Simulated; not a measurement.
# Ga5IrYbSi, a composed functional: a self-consistent calculation at fixed positions

Program: an electronic-structure code (development build), plane waves with its own PAW datasets. The cell is a crystal's, with a point defect. It was generated, and needn't be a real material.

## Input

Lengths are in Å, energies in eV and positions fractional. Keys for the starting density, mixing and convergence are left out.

```yaml
crystal:
  lattice:
    - [4.450478, -0.170696, 0.077263]
    - [-0.170696, 4.527555, 0.068295]
    - [0.1238, 0.10943, 7.300505]
  atoms:
    - { symbol: Ga, position: [0.494352, 0.489824, 0.993255] }
    - { symbol: Ir, position: [0.030574, 0.979667, 0.492265] }
    - { symbol: Ga, position: [0.524382, 0.029258, 0.296232] }
    - { symbol: Ga, position: [0.980455, 0.490905, 0.321797] }
    - { symbol: Ga, position: [0.496933, 0.990605, 0.694971] }
    - { symbol: Ga, position: [0.983432, 0.474057, 0.674411] }
    - { symbol: Yb, position: [0.008816, 0.991563, 0.981832] }
    - { symbol: Si, position: [0.607831, 0.452156, 0.550378] }
kpoints:
  mp_grid: { grid: [4, 4, 3], shift: [0.5, 0.5, 0.5] }
magnetization:
  spin_polarized: false
scf:
  occupations: { method: fermi_dirac, width: 0.1282 }
  lower_state_search: "off"
hamiltonian:
  pseudopotentials: { kind: paw }
  xc: { exchange: rpbe, correlation: lyp }
basis:
  ecutwfc: 420
```

## Result

- Free energy: -45312.4934 eV per cell, -5664.0617 eV per atom (its zero depends on the PAW datasets)
- Energy extrapolated to zero smearing: -45312.3700 eV per cell
- Valence electrons: 110
- k-points at the start of the run: 24
- Spin: not polarised

Electrons near each atom are the smooth valence density's integral over a sphere (radii in Å: Ga 1.40, Ir 1.40, Yb 1.40, Si 1.40). The spheres may overlap, only waves up to 11 Å⁻¹ are summed, and the values aren't ionic charges.

| Atom | Electrons |
|---|---|
| Ga 1 | 11.83 |
| Ir 2 | 16.12 |
| Ga 3 | 12.02 |
| Ga 4 | 12.26 |
| Ga 5 | 12.25 |
| Ga 6 | 12.63 |
| Yb 7 | 22.04 |
| Si 8 | 4.01 |

Long-wave Fourier components of the smooth valence density, as its integral over the cell times exp(-iG·r), in electrons:

| h k l | d, Å | Re | Im |
|---|---|---|---|
| 0 0 1 | 7.295 | -2.77 | 2.96 |
| 0 1 0 | 4.516 | 19.9 | -2.36 |
| 1 0 0 | 4.439 | 20.1 | 1.30 |
| 0 1 1 | 3.896 | -0.62 | 1.37 |
| 1 0 1 | 3.854 | -3.56 | -0.99 |
| 0 1 -1 | 3.786 | 1.83 | -0.08 |
| 1 0 -1 | 3.733 | -6.49 | -2.18 |
| 0 0 2 | 3.647 | 12.6 | 3.93 |
| 1 -1 0 | 3.295 | -0.35 | -6.80 |
| 1 1 0 | 3.051 | 1.14 | -2.03 |
| 1 -1 1 | 3.006 | 27.8 | 4.32 |
| 1 -1 -1 | 2.999 | 30.2 | -0.11 |
| 0 1 2 | 2.883 | 11.9 | 7.03 |
| 1 0 2 | 2.869 | 18.9 | 0.08 |

This state isn't known to be the ground state.
